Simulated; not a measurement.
# Hf4As4, r2SCAN: a self-consistent calculation at fixed positions

Program: an electronic-structure code (development build), plane waves with its own PAW datasets. The cell is a known structure type with other elements put in, at an estimated volume. It was generated, and needn't be a real material.

## Input

Lengths are in Å, energies in eV and positions fractional. Keys for the starting density, mixing and convergence are left out.

```yaml
crystal:
  lattice:
    - [1.921432, 3.328017, 0.0]
    - [-1.921432, 3.328017, 0.0]
    - [0.0, 0.0, 12.998458]
  atoms:
    - { symbol: Hf, position: [0.33333, 0.33334, 0.117] }
    - { symbol: Hf, position: [0.66666, 0.66667, 0.617] }
    - { symbol: Hf, position: [0.33333, 0.33334, 0.383] }
    - { symbol: Hf, position: [0.66667, 0.66667, 0.883] }
    - { symbol: As, position: [0.0, 0.0, 0.0] }
    - { symbol: As, position: [0.0, 0.0, 0.5] }
    - { symbol: As, position: [0.66667, 0.66666, 0.25] }
    - { symbol: As, position: [0.33334, 0.33333, 0.75] }
kpoints:
  mp_grid: { grid: [5, 5, 2], shift: [0.0, 0.0, 0.0] }
magnetization:
  spin_polarized: false
scf:
  occupations: { method: fermi_dirac, width: 0.0147 }
  lower_state_search: "off"
hamiltonian:
  pseudopotentials: { kind: paw }
  xc: r2scan
basis:
  ecutwfc: 500
```

## Result

- Free energy: -82399.5703 eV per cell, -10299.9463 eV per atom (its zero depends on the PAW datasets)
- Energy extrapolated to zero smearing: -82399.5694 eV per cell
- Valence electrons: 164
- k-points at the start of the run: 10
- Spin: not polarised

Electrons near each atom are the smooth valence density's integral over a sphere (radii in Å: Hf 1.40, As 1.40). The spheres may overlap, only waves up to 11 Å⁻¹ are summed, and the values aren't ionic charges.

| Atom | Electrons |
|---|---|
| Hf 1 | 23.90 |
| Hf 2 | 23.90 |
| Hf 3 | 23.90 |
| Hf 4 | 23.90 |
| As 5 | 14.55 |
| As 6 | 14.55 |
| As 7 | 14.32 |
| As 8 | 14.32 |

Long-wave Fourier components of the smooth valence density, as its integral over the cell times exp(-iG·r), in electrons:

| h k l | d, Å | Re | Im |
|---|---|---|---|
| 0 0 2 | 6.499 | 9.36 | 0.00 |
| 0 1 0 | 3.328 | -26.1 | 0.00 |
| 1 0 0 | 3.328 | -26.1 | 0.00 |
| 1 1 0 | 3.328 | -26.1 | 0.00 |
| 0 0 4 | 3.250 | -28.7 | 0.00 |
| 0 1 1 | 3.224 | -23.8 | 0.00 |
| 0 1 -1 | 3.224 | 23.8 | 0.00 |
| 1 0 1 | 3.224 | -23.8 | 0.00 |
| 1 0 -1 | 3.224 | 23.8 | 0.00 |
| 1 1 1 | 3.224 | 23.8 | 0.00 |
| 1 1 -1 | 3.224 | -23.8 | 0.00 |
| 0 1 2 | 2.962 | 26.6 | 0.00 |
| 0 1 -2 | 2.962 | 26.6 | 0.00 |
| 1 0 2 | 2.962 | 26.6 | 0.00 |

This state isn't known to be the ground state.
